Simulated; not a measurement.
# LaCo2B2, PBE0: a self-consistent calculation at fixed positions

Program: an electronic-structure code (development build), plane waves with its own PAW datasets. The cell is strained, with displaced atoms. It was generated, and needn't be a real material.

## Input

Lengths are in Å, energies in eV and positions fractional. Keys for the starting density, mixing and convergence are left out.

```yaml
crystal:
  lattice:
    - [-0.100245, 3.588885, 0.064969]
    - [3.631447, -0.100245, 0.026968]
    - [1.727507, 1.652547, -5.155035]
  atoms:
    - { symbol: La, position: [0.055981, 0.062599, 0.986516] }
    - { symbol: Co, position: [0.799531, 0.205213, 0.511042] }
    - { symbol: Co, position: [0.246788, 0.777215, 0.519002] }
    - { symbol: B, position: [0.391801, 0.329735, 0.236829] }
    - { symbol: B, position: [0.651743, 0.679056, 0.737427] }
kpoints:
  mp_grid: { grid: [3, 3, 2], shift: [0, 0, 0] }
magnetization:
  spin_polarized: false
scf:
  occupations: { method: cold, width: 0.0841 }
hamiltonian:
  pseudopotentials: { kind: paw }
  xc: pbe0
basis:
  ecutwfc: 420
```

## Result

The hybrid ran on the mesh above. Its free energy and density were then corrected to a 5×5×4 mesh, by adding the change that a PBE run showed between the two meshes.

- Free energy: -16812.0857 eV per cell, -3362.4171 eV per atom (its zero depends on the PAW datasets)
- Valence electrons: 51
- k-points at the start of the run: 10
- Spin: not polarised

Electrons near each atom are the smooth valence density's integral over a sphere (radii in Å: La 1.40, Co 1.39, B 1.15). The spheres may overlap, only waves up to 11 Å⁻¹ are summed, and the values aren't ionic charges.

| Atom | Electrons |
|---|---|
| La 1 | 8.33 |
| Co 2 | 17.13 |
| Co 3 | 17.10 |
| B 4 | 2.61 |
| B 5 | 2.83 |

Long-wave Fourier components of the smooth valence density, as its integral over the cell times exp(-iG·r), in electrons:

| h k l | d, Å | Re | Im |
|---|---|---|---|
| 0 0 1 | 5.198 | -22.9 | 3.54 |
| 0 1 0 | 3.442 | 9.17 | -1.56 |
| 1 0 0 | 3.426 | 6.81 | -2.06 |
| 0 1 1 | 3.407 | -4.97 | -1.41 |
| 1 0 1 | 3.350 | -1.38 | -0.26 |
| 1 -1 0 | 2.623 | -16.1 | 4.24 |
| 0 0 2 | 2.599 | 23.6 | -4.27 |
| 1 0 -1 | 2.538 | -0.42 | -1.27 |
| 0 1 -1 | 2.526 | -0.37 | -2.16 |
| 0 1 2 | 2.485 | 9.57 | -1.35 |
| 1 1 1 | 2.481 | -18.2 | 2.37 |
| 1 0 2 | 2.447 | 6.15 | -1.27 |
| 1 -1 -1 | 2.356 | 22.6 | -2.33 |
| 1 -1 1 | 2.328 | 21.1 | -5.58 |

This state isn't known to be the ground state.
